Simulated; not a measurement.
# NiCd2P2F8, PBE: a self-consistent calculation at fixed positions

Program: an electronic-structure code (development build), plane waves with its own PAW datasets. The cell is a known structure type with other elements put in, at an estimated volume. It was generated, and needn't be a real material.

## Input

Lengths are in Å, energies in eV and positions fractional. Keys for the starting density, mixing and convergence are left out.

```yaml
crystal:
  lattice:
    - [4.944563, 0.0, 0.0]
    - [1.973889, 5.400912, 0.0]
    - [0.443374, 1.837811, 6.663753]
  atoms:
    - { symbol: Ni, position: [0.0, 0.0, 0.0] }
    - { symbol: Cd, position: [0.2932, 0.28014, 0.31066] }
    - { symbol: Cd, position: [0.7068, 0.71986, 0.68934] }
    - { symbol: P, position: [0.37203, 0.3199, 0.78682] }
    - { symbol: P, position: [0.62797, 0.6801, 0.21318] }
    - { symbol: F, position: [0.798, 0.3928, 0.3243] }
    - { symbol: F, position: [0.202, 0.6072, 0.6757] }
    - { symbol: F, position: [0.311, 0.6921, 0.1636] }
    - { symbol: F, position: [0.689, 0.3079, 0.8364] }
    - { symbol: F, position: [0.2297, 0.2256, 0.9932] }
    - { symbol: F, position: [0.7703, 0.7744, 0.0068] }
    - { symbol: F, position: [0.3801, 0.1346, 0.6523] }
    - { symbol: F, position: [0.6199, 0.8654, 0.3477] }
kpoints:
  mp_grid: { grid: [4, 4, 3], shift: [0.5, 0.5, 0.0] }
magnetization:
  spin_polarized: false
scf:
  occupations: { method: fermi_dirac }
  lower_state_search: "off"
hamiltonian:
  pseudopotentials: { kind: paw }
  xc: pbe
basis:
  ecutwfc: 420
```

## Result

- Free energy: -30309.9732 eV per cell, -2331.5364 eV per atom (its zero depends on the PAW datasets)
- Energy extrapolated to zero smearing: -30309.9092 eV per cell
- Valence electrons: 124
- k-points at the start of the run: 24
- Spin: not polarised

Electrons near each atom are the smooth valence density's integral over a sphere (radii in Å: Ni 1.38, Cd 1.40, P 1.39, F 0.96). The spheres may overlap, only waves up to 11 Å⁻¹ are summed, and the values aren't ionic charges.

| Atom | Electrons |
|---|---|
| Ni 1 | 17.77 |
| Cd 2 | 18.83 |
| Cd 3 | 18.83 |
| P 4 | 9.21 |
| P 5 | 9.21 |
| F 6 | 6.84 |
| F 7 | 6.84 |
| F 8 | 6.85 |
| F 9 | 6.85 |
| F 10 | 6.86 |
| F 11 | 6.86 |
| F 12 | 6.85 |
| F 13 | 6.85 |

Long-wave Fourier components of the smooth valence density, as its integral over the cell times exp(-iG·r), in electrons:

| h k l | d, Å | Re | Im |
|---|---|---|---|
| 0 0 1 | 6.664 | 11.5 | 0.00 |
| 0 1 0 | 5.207 | 2.90 | 0.00 |
| 0 1 1 | 4.763 | 2.82 | 0.00 |
| 1 0 0 | 4.642 | -5.54 | 0.00 |
| 1 1 0 | 4.255 | -22.5 | 0.00 |
| 1 1 1 | 3.938 | 22.5 | 0.00 |
| 1 0 -1 | 3.868 | 36.5 | 0.00 |
| 1 0 1 | 3.753 | 3.48 | 0.00 |
| 0 1 -1 | 3.658 | 29.1 | 0.00 |
| 0 0 2 | 3.332 | -14.6 | 0.00 |
| 1 1 -1 | 3.315 | 24.9 | 0.00 |
| 0 1 2 | 3.222 | 53.9 | 0.00 |
| 1 -1 0 | 2.996 | 37.8 | 0.00 |
| 1 -1 -1 | 2.930 | 6.21 | 0.00 |

This state isn't known to be the ground state.
